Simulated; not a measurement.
# S4Sb6, r2SCAN: a self-consistent calculation at fixed positions

Program: an electronic-structure code (development build), plane waves with its own PAW datasets. The cell is a known structure type with other elements put in, then strained and with its atoms displaced. It was generated, and needn't be a real material.

## Input

Lengths are in Å, energies in eV and positions fractional. Keys for the starting density, mixing and convergence are left out.

```yaml
crystal:
  lattice:
    - [7.032845, -0.091448, -0.007104]
    - [-0.044708, 3.414216, 0.001287]
    - [-2.701224, 0.038643, 9.499314]
  atoms:
    - { symbol: S, position: [0.265562, 0.285025, 0.977217] }
    - { symbol: S, position: [0.758086, 0.772462, 0.017521] }
    - { symbol: Sb, position: [0.675816, 0.252401, 0.469472] }
    - { symbol: Sb, position: [0.360936, 0.729098, 0.531879] }
    - { symbol: Sb, position: [0.961872, 0.271816, 0.333143] }
    - { symbol: Sb, position: [0.016152, 0.743254, 0.653214] }
    - { symbol: S, position: [0.47015, 0.279243, 0.694319] }
    - { symbol: S, position: [0.449946, 0.733296, 0.286975] }
    - { symbol: Sb, position: [0.900575, 0.193033, 0.893587] }
    - { symbol: Sb, position: [0.096066, 0.711621, 0.108459] }
kpoints:
  mp_grid: { grid: [3, 5, 2], shift: [0.0, 0.5, 0.5] }
magnetization:
  spin_polarized: false
scf:
  occupations: { method: gaussian, width: 0.182 }
  lower_state_search: "off"
hamiltonian:
  pseudopotentials: { kind: paw }
  xc: r2scan
total_charge: -1
basis:
  ecutwfc: 500
```

## Result

- Free energy: -42599.9057 eV per cell, -4259.9906 eV per atom (its zero depends on the PAW datasets)
- Energy extrapolated to zero smearing: -42599.8520 eV per cell
- Valence electrons: 115
- k-points at the start of the run: 15
- Spin: not polarised

Electrons near each atom are the smooth valence density's integral over a sphere (radii in Å: S 1.32, Sb 1.40). The spheres may overlap, only waves up to 11 Å⁻¹ are summed, and the values aren't ionic charges.

| Atom | Electrons |
|---|---|
| S 1 | 5.38 |
| S 2 | 5.65 |
| Sb 3 | 13.22 |
| Sb 4 | 13.42 |
| Sb 5 | 13.16 |
| Sb 6 | 13.11 |
| S 7 | 5.63 |
| S 8 | 5.43 |
| Sb 9 | 13.44 |
| Sb 10 | 13.43 |

Long-wave Fourier components of the smooth valence density, as its integral over the cell times exp(-iG·r), in electrons:

| h k l | d, Å | Re | Im |
|---|---|---|---|
| 0 0 1 | 9.497 | -12.9 | -0.70 |
| 1 0 0 | 6.761 | 23.0 | 1.15 |
| 1 0 -1 | 6.400 | 19.9 | -0.38 |
| 1 0 1 | 4.908 | 16.7 | -2.41 |
| 0 0 2 | 4.748 | 17.9 | -1.65 |
| 1 0 -2 | 4.511 | 10.8 | 2.09 |
| 2 0 -1 | 3.503 | 3.51 | -3.50 |
| 1 0 2 | 3.464 | -28.0 | 2.27 |
| 0 1 0 | 3.413 | -3.26 | 0.36 |
| 2 0 0 | 3.381 | 16.5 | 8.36 |
| 1 0 -3 | 3.227 | 13.8 | -1.00 |
| 0 1 1 | 3.213 | 1.19 | 3.51 |
| 0 1 -1 | 3.211 | 4.89 | -3.66 |
| 2 0 -2 | 3.200 | -5.96 | 2.75 |

This state isn't known to be the ground state.
